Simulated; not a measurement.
# GaAg3, r2SCAN: a self-consistent calculation at fixed positions

Program: an electronic-structure code (development build), plane waves with its own PAW datasets. The cell is a known structure type with other elements put in, then strained and with its atoms displaced. It was generated, and needn't be a real material.

## Input

Lengths are in Å, energies in eV and positions fractional. Keys for the starting density, mixing and convergence are left out.

```yaml
crystal:
  lattice:
    - [3.0615, -0.016357, -0.002797]
    - [-0.026253, 4.572333, -0.063074]
    - [-0.004849, -0.068117, 5.134013]
  atoms:
    - { symbol: Ga, position: [0.94066, 0.969781, 0.97415] }
    - { symbol: Ag, position: [0.54854, 0.997987, 0.494185] }
    - { symbol: Ag, position: [0.941292, 0.496829, 0.647377] }
    - { symbol: Ag, position: [0.406742, 0.493594, 0.197982] }
kpoints:
  mp_grid: { grid: [6, 4, 4], shift: [0.5, 0.5, 0.0] }
magnetization:
  spin_polarized: false
scf:
  occupations: { method: fermi_dirac }
  lower_state_search: "off"
hamiltonian:
  pseudopotentials: { kind: paw }
  xc: r2scan
basis:
  ecutwfc: 500
```

## Result

- Free energy: -26601.7470 eV per cell, -6650.4368 eV per atom (its zero depends on the PAW datasets)
- Energy extrapolated to zero smearing: -26601.7308 eV per cell
- Valence electrons: 70
- k-points at the start of the run: 48
- Spin: not polarised

Electrons near each atom are the smooth valence density's integral over a sphere (radii in Å: Ga 1.40, Ag 1.40). The spheres may overlap, only waves up to 11 Å⁻¹ are summed, and the values aren't ionic charges.

| Atom | Electrons |
|---|---|
| Ga 1 | 11.86 |
| Ag 2 | 18.14 |
| Ag 3 | 18.14 |
| Ag 4 | 18.09 |

Long-wave Fourier components of the smooth valence density, as its integral over the cell times exp(-iG·r), in electrons:

| h k l | d, Å | Re | Im |
|---|---|---|---|
| 0 0 1 | 5.133 | -9.82 | -1.20 |
| 0 1 0 | 4.571 | -5.06 | 1.30 |
| 0 1 -1 | 3.460 | 0.10 | -1.47 |
| 0 1 1 | 3.369 | -1.06 | 4.67 |
| 1 0 0 | 3.061 | -2.44 | 4.73 |
| 1 0 -1 | 2.632 | 18.7 | -24.0 |
| 1 0 1 | 2.627 | -0.49 | 14.2 |
| 0 0 2 | 2.566 | 6.99 | -14.0 |
| 1 -1 0 | 2.557 | -3.37 | 6.91 |
| 1 1 0 | 2.531 | -4.85 | 9.80 |
| 1 -1 1 | 2.301 | 32.7 | -12.0 |
| 0 2 0 | 2.285 | 36.6 | 4.26 |
| 1 1 -1 | 2.285 | 16.0 | 18.7 |
| 1 -1 -1 | 2.276 | 17.5 | 15.7 |

This state isn't known to be the ground state.
